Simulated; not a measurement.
# CsO2Cu3, r2SCAN +U: a self-consistent calculation at fixed positions

Program: an electronic-structure code (development build), plane waves with its own PAW datasets. The cell matches entry 1534985 of the Crystallography Open Database, at 0.992 times its volume per atom.

## Input

Lengths are in Å, energies in eV and positions fractional. Keys for the starting density, mixing and convergence are left out.

```yaml
crystal:
  lattice:
    - [5.23567386, 0.0, 0.0]
    - [-2.61783693, 4.5342232, 0.0]
    - [0.0, 0.0, 5.42714993]
  atoms:
    - { symbol: Cs, position: [0.0, 0.0, 0.5] }
    - { symbol: O, position: [0.3333, 0.6667, 0.19] }
    - { symbol: O, position: [0.6667, 0.3333, 0.81] }
    - { symbol: Cu, position: [0.5, 0.5, 0.0] }
    - { symbol: Cu, position: [0.5, 0.0, 0.0] }
    - { symbol: Cu, position: [0.0, 0.5, 0.0] }
kpoints:
  mp_grid: { grid: [4, 4, 4], shift: [0.0, 0.0, 0.0] }
magnetization:
  spin_polarized: true
scf:
  occupations: { method: gaussian, width: 0.2466 }
hamiltonian:
  pseudopotentials: { kind: paw }
  xc: r2scan
  hubbard:
    projectors: all-electron-ortho-atomic
    sites: [{ species: Cu, l: d, u_eff: 4.44 }]
basis:
  ecutwfc: 500
```

## Result

- Free energy: -26714.6636 eV per cell, -4452.4439 eV per atom (its zero depends on the PAW datasets)
- Energy extrapolated to zero smearing: -26714.6636 eV per cell
- Valence electrons: 78
- k-points at the start of the run: 24
- Spin: collinear, with every site's spin moment under 0.01 μB

Electrons near each atom are the smooth valence density's integral over a sphere (radii in Å: Cs 1.40, O 0.95, Cu 1.40). The spheres may overlap, only waves up to 11 Å⁻¹ are summed, and the values aren't ionic charges.

| Atom | Electrons |
|---|---|
| Cs 1 | 6.65 |
| O 2 | 5.72 |
| O 3 | 5.72 |
| Cu 4 | 19.22 |
| Cu 5 | 19.22 |
| Cu 6 | 19.22 |

Long-wave Fourier components of the smooth valence density, as its integral over the cell times exp(-iG·r), in electrons:

| h k l | d, Å | Re | Im |
|---|---|---|---|
| 0 0 1 | 5.427 | 49.9 | 0.00 |
| 1 -1 0 | 4.534 | -16.8 | 0.00 |
| 0 1 0 | 4.534 | -16.8 | 0.00 |
| 1 0 0 | 4.534 | -16.8 | 0.00 |
| 1 -1 1 | 3.480 | -13.2 | 0.00 |
| 1 -1 -1 | 3.480 | -28.9 | 0.00 |
| 0 1 1 | 3.480 | -13.2 | 0.00 |
| 0 1 -1 | 3.480 | -28.9 | 0.00 |
| 1 0 1 | 3.480 | -28.9 | 0.00 |
| 1 0 -1 | 3.480 | -13.2 | 0.00 |
| 0 0 2 | 2.714 | 37.9 | 0.00 |
| 1 -2 0 | 2.618 | -3.47 | 0.00 |
| 2 -1 0 | 2.618 | -3.47 | 0.00 |
| 1 1 0 | 2.618 | -3.47 | 0.00 |

This state isn't known to be the ground state.
